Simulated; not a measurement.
# Rb2F6Ge, PBE0: a self-consistent calculation at fixed positions

Program: an electronic-structure code (development build), plane waves with its own PAW datasets. The cell is strained, with displaced atoms. It was generated, and needn't be a real material.

## Input

Lengths are in Å, energies in eV and positions fractional. Keys for the starting density, mixing and convergence are left out.

```yaml
crystal:
  lattice:
    - [5.811781, 0.008172, -0.015096]
    - [-2.898813, 4.865411, 0.033859]
    - [-0.012424, 0.025005, 4.782646]
  atoms:
    - { symbol: Rb, position: [0.3198, 0.686863, 0.694788] }
    - { symbol: Rb, position: [0.684156, 0.346165, 0.274401] }
    - { symbol: F, position: [0.133642, 0.812977, 0.194087] }
    - { symbol: F, position: [0.148665, 0.283134, 0.208299] }
    - { symbol: F, position: [0.732692, 0.877889, 0.209663] }
    - { symbol: F, position: [0.872461, 0.137438, 0.746958] }
    - { symbol: F, position: [0.258244, 0.1444, 0.741479] }
    - { symbol: F, position: [0.813131, 0.699603, 0.75926] }
    - { symbol: Ge, position: [0.010662, 0.022148, 0.989033] }
kpoints:
  mp_grid: { grid: [2, 2, 2], shift: [0, 0, 0] }
magnetization:
  spin_polarized: false
scf:
  occupations: { method: methfessel_paxton, width: 0.0412 }
hamiltonian:
  pseudopotentials: { kind: paw }
  xc: pbe0
basis:
  ecutwfc: 420
```

## Result

The hybrid ran on the mesh above. Its free energy and density were then corrected to a 4×4×4 mesh, by adding the change that a PBE run showed between the two meshes.

- Free energy: -15691.7920 eV per cell, -1743.5324 eV per atom (its zero depends on the PAW datasets)
- Valence electrons: 74
- k-points at the start of the run: 8
- Spin: not polarised

Electrons near each atom are the smooth valence density's integral over a sphere (radii in Å: Rb 1.40, F 0.96, Ge 1.40). The spheres may overlap, only waves up to 11 Å⁻¹ are summed, and the values aren't ionic charges.

| Atom | Electrons |
|---|---|
| Rb 1 | 7.48 |
| Rb 2 | 7.48 |
| F 3 | 6.76 |
| F 4 | 6.88 |
| F 5 | 6.82 |
| F 6 | 6.86 |
| F 7 | 6.85 |
| F 8 | 6.76 |
| Ge 9 | 16.10 |

Long-wave Fourier components of the smooth valence density, as its integral over the cell times exp(-iG·r), in electrons:

| h k l | d, Å | Re | Im |
|---|---|---|---|
| 1 0 0 | 4.997 | 20.4 | -0.05 |
| 1 -1 0 | 4.984 | 18.5 | 2.16 |
| 0 1 0 | 4.869 | 17.2 | -0.57 |
| 0 0 1 | 4.782 | 13.6 | 1.35 |
| 1 -1 -1 | 3.468 | 14.6 | -3.15 |
| 1 0 1 | 3.457 | 15.0 | -0.24 |
| 1 0 -1 | 3.453 | 11.3 | -0.87 |
| 1 -1 1 | 3.434 | 10.6 | 4.09 |
| 0 1 1 | 3.430 | 11.0 | 1.91 |
| 0 1 -1 | 3.394 | 13.1 | -2.38 |
| 2 -1 0 | 2.906 | 9.47 | 3.42 |
| 1 1 0 | 2.838 | 8.33 | -2.78 |
| 1 -2 0 | 2.831 | 7.97 | 8.44 |
| 2 0 0 | 2.498 | -11.0 | -2.75 |

This state isn't known to be the ground state.
